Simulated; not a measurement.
# S4SnCdCu2, revPBE +U: a self-consistent calculation at fixed positions

Program: an electronic-structure code (development build), plane waves with its own PAW datasets. The cell is a known structure type with other elements put in, at an estimated volume. It was generated, and needn't be a real material.

## Input

Lengths are in Å, energies in eV and positions fractional. Keys for the starting density, mixing and convergence are left out.

```yaml
crystal:
  lattice:
    - [0.0, 5.626976, 0.0]
    - [5.626976, 0.0, 0.0]
    - [2.813488, 2.813488, -5.499895]
  atoms:
    - { symbol: S, position: [0.39975, 0.39975, 0.7247] }
    - { symbol: S, position: [0.60025, 0.12445, 0.2753] }
    - { symbol: S, position: [0.87555, 0.87555, 0.7247] }
    - { symbol: S, position: [0.12445, 0.60025, 0.2753] }
    - { symbol: Sn, position: [0.5, 0.5, 0.0] }
    - { symbol: Cd, position: [0.0, 0.0, 0.0] }
    - { symbol: Cu, position: [0.75, 0.25, 0.5] }
    - { symbol: Cu, position: [0.25, 0.75, 0.5] }
kpoints:
  mp_grid: { grid: [4, 4, 4], shift: [0.0, 0.0, 0.5] }
magnetization:
  spin_polarized: false
scf:
  occupations: { method: fermi_dirac }
  lower_state_search: "off"
hamiltonian:
  pseudopotentials: { kind: paw }
  xc: revpbe
  hubbard:
    projectors: all-electron-ortho-atomic
    sites: [{ species: Cu, l: d, u_eff: 5.72 }]
basis:
  ecutwfc: 420
```

## Result

- Free energy: -31169.0574 eV per cell, -3896.1322 eV per atom (its zero depends on the PAW datasets)
- Energy extrapolated to zero smearing: -31169.0573 eV per cell
- Valence electrons: 96
- k-points at the start of the run: 11
- Spin: not polarised

Electrons near each atom are the smooth valence density's integral over a sphere (radii in Å: S 1.32, Sn 1.40, Cd 1.40, Cu 1.40). The spheres may overlap, only waves up to 11 Å⁻¹ are summed, and the values aren't ionic charges.

| Atom | Electrons |
|---|---|
| S 1 | 5.42 |
| S 2 | 5.42 |
| S 3 | 5.42 |
| S 4 | 5.42 |
| Sn 5 | 12.33 |
| Cd 6 | 18.68 |
| Cu 7 | 18.65 |
| Cu 8 | 18.65 |

Eigenvalues of the Hubbard occupation matrices (for one spin):

- Cu 7 3d: 0.98 0.99 0.99 0.99 0.99
- Cu 8 3d: 0.98 0.99 0.99 0.99 0.99

Long-wave Fourier components of the smooth valence density, as its integral over the cell times exp(-iG·r), in electrons:

| h k l | d, Å | Re | Im |
|---|---|---|---|
| 0 0 1 | 5.500 | -8.92 | 0.00 |
| 0 1 0 | 5.010 | 5.07 | 0.00 |
| 0 1 1 | 5.010 | 5.07 | 0.00 |
| 1 0 0 | 5.010 | 5.07 | 0.00 |
| 1 0 1 | 5.010 | 5.07 | 0.00 |
| 1 1 1 | 3.979 | -6.91 | 0.00 |
| 1 -1 0 | 3.979 | -6.91 | 0.00 |
| 1 1 0 | 3.224 | 52.7 | 11.7 |
| 1 1 2 | 3.224 | 52.7 | -11.7 |
| 1 -1 1 | 3.224 | 52.7 | 11.7 |
| 1 -1 -1 | 3.224 | 52.7 | -11.7 |
| 0 1 2 | 3.072 | 6.20 | 0.00 |
| 0 1 -1 | 3.072 | 6.20 | 0.00 |
| 1 0 2 | 3.072 | 6.20 | 0.00 |

This state isn't known to be the ground state.
